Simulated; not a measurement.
# Bi2O2I2, revPBE: a self-consistent calculation at fixed positions

Program: an electronic-structure code (development build), plane waves with its own PAW datasets. The cell matches entry 9009164 of the Crystallography Open Database, at 1.026 times its volume per atom.

## Input

Lengths are in Å, energies in eV and positions fractional. Keys for the starting density, mixing and convergence are left out.

```yaml
crystal:
  lattice:
    - [4.018935, 0.0, 0.0]
    - [0.0, 4.018935, 0.0]
    - [0.0, 0.0, 9.20674]
  atoms:
    - { symbol: Bi, position: [0.0, 0.5, 0.132] }
    - { symbol: Bi, position: [0.5, 0.0, 0.868] }
    - { symbol: O, position: [0.0, 0.0, 0.0] }
    - { symbol: O, position: [0.5, 0.5, 0.0] }
    - { symbol: I, position: [0.0, 0.5, 0.668] }
    - { symbol: I, position: [0.5, 0.0, 0.332] }
kpoints:
  mp_grid: { grid: [5, 5, 2], shift: [0.5, 0.5, 0.5] }
magnetization:
  spin_polarized: false
scf:
  occupations: { method: cold, width: 0.0639 }
  lower_state_search: "off"
hamiltonian:
  pseudopotentials: { kind: paw }
  xc: revpbe
basis:
  ecutwfc: 420
```

## Result

- Free energy: -40992.0790 eV per cell, -6832.0132 eV per atom (its zero depends on the PAW datasets)
- Energy extrapolated to zero smearing: -40992.0790 eV per cell
- Valence electrons: 76
- k-points at the start of the run: 6
- Spin: not polarised

Electrons near each atom are the smooth valence density's integral over a sphere (radii in Å: Bi 1.40, O 0.95, I 1.40). The spheres may overlap, only waves up to 11 Å⁻¹ are summed, and the values aren't ionic charges.

| Atom | Electrons |
|---|---|
| Bi 1 | 12.59 |
| Bi 2 | 12.59 |
| O 3 | 5.64 |
| O 4 | 5.64 |
| I 5 | 15.10 |
| I 6 | 15.10 |

Long-wave Fourier components of the smooth valence density, as its integral over the cell times exp(-iG·r), in electrons:

| h k l | d, Å | Re | Im |
|---|---|---|---|
| 0 0 1 | 9.207 | 14.4 | 0.00 |
| 0 0 2 | 4.603 | -5.04 | 0.00 |
| 0 1 1 | 3.683 | 0.00 | -6.76 |
| 0 1 -1 | 3.683 | 0.00 | 6.76 |
| 1 0 1 | 3.683 | 0.00 | 6.76 |
| 1 0 -1 | 3.683 | 0.00 | -6.76 |
| 0 0 3 | 3.069 | 16.9 | 0.00 |
| 0 1 2 | 3.027 | 0.00 | 33.2 |
| 0 1 -2 | 3.027 | 0.00 | -33.2 |
| 1 0 2 | 3.027 | 0.00 | -33.2 |
| 1 0 -2 | 3.027 | 0.00 | 33.2 |
| 1 1 0 | 2.842 | -25.3 | 0.00 |
| 1 -1 0 | 2.842 | -25.3 | 0.00 |
| 1 1 1 | 2.715 | 8.00 | 0.00 |

This state isn't known to be the ground state.
